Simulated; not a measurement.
# Li2TlMg, a composed functional: a self-consistent calculation at fixed positions

Program: an electronic-structure code (development build), plane waves with its own PAW datasets. The cell is strained, with displaced atoms. It was generated, and needn't be a real material.

## Input

Lengths are in Å, energies in eV and positions fractional. Keys for the starting density, mixing and convergence are left out.

```yaml
crystal:
  lattice:
    - [0.059664, 3.302317, 3.448696]
    - [3.391101, 0.095101, 3.413258]
    - [3.426621, 3.3024, 0.059581]
  atoms:
    - { symbol: Li, position: [0.239531, 0.246085, 0.258901] }
    - { symbol: Li, position: [0.755914, 0.76043, 0.734012] }
    - { symbol: Tl, position: [0.499409, 0.494257, 0.505686] }
    - { symbol: Mg, position: [0.010789, 0.984601, 0.002704] }
kpoints:
  mp_grid: { grid: [3, 3, 3], shift: [0, 0, 0] }
magnetization:
  spin_polarized: false
scf:
  occupations: { method: fermi_dirac }
hamiltonian:
  pseudopotentials: { kind: paw }
  xc:
    exchange: hjs_pbesol
    correlation: pbesol
    exx: { coeff: 0.162, omega: 0.292 }
basis:
  ecutwfc: 420
```

## Result

The hybrid ran on the mesh above. Its free energy and density were then corrected to a 5×5×5 mesh, by adding the change that a PBEsol run showed between the two meshes.

- Free energy: -13644.6987 eV per cell, -3411.1747 eV per atom (its zero depends on the PAW datasets)
- Valence electrons: 29
- k-points at the start of the run: 14
- Spin: not polarised

Electrons near each atom are the smooth valence density's integral over a sphere (radii in Å: Li 1.40, Tl 1.40, Mg 1.40). The spheres may overlap, only waves up to 11 Å⁻¹ are summed, and the values aren't ionic charges.

| Atom | Electrons |
|---|---|
| Li 1 | 2.75 |
| Li 2 | 2.76 |
| Tl 3 | 11.37 |
| Mg 4 | 8.83 |

Long-wave Fourier components of the smooth valence density, as its integral over the cell times exp(-iG·r), in electrons:

| h k l | d, Å | Re | Im |
|---|---|---|---|
| 1 1 1 | 3.944 | -1.06 | 0.06 |
| 0 0 1 | 3.851 | -1.22 | 0.17 |
| 1 0 0 | 3.850 | -0.68 | -0.56 |
| 0 1 0 | 3.794 | -0.66 | 0.44 |
| 1 1 0 | 3.400 | 11.3 | 0.55 |
| 0 1 1 | 3.378 | 11.2 | 0.59 |
| 1 0 1 | 3.253 | 10.9 | -1.01 |
| 1 2 1 | 2.404 | 14.7 | 0.88 |
| 1 0 -1 | 2.389 | 14.6 | -0.15 |
| 2 1 1 | 2.385 | 14.6 | -0.22 |
| 1 1 2 | 2.377 | 14.6 | -0.07 |
| 0 1 -1 | 2.318 | 14.2 | 0.93 |
| 1 -1 0 | 2.310 | 14.1 | -1.07 |
| 2 2 1 | 2.067 | 2.24 | 0.07 |

This state isn't known to be the ground state.
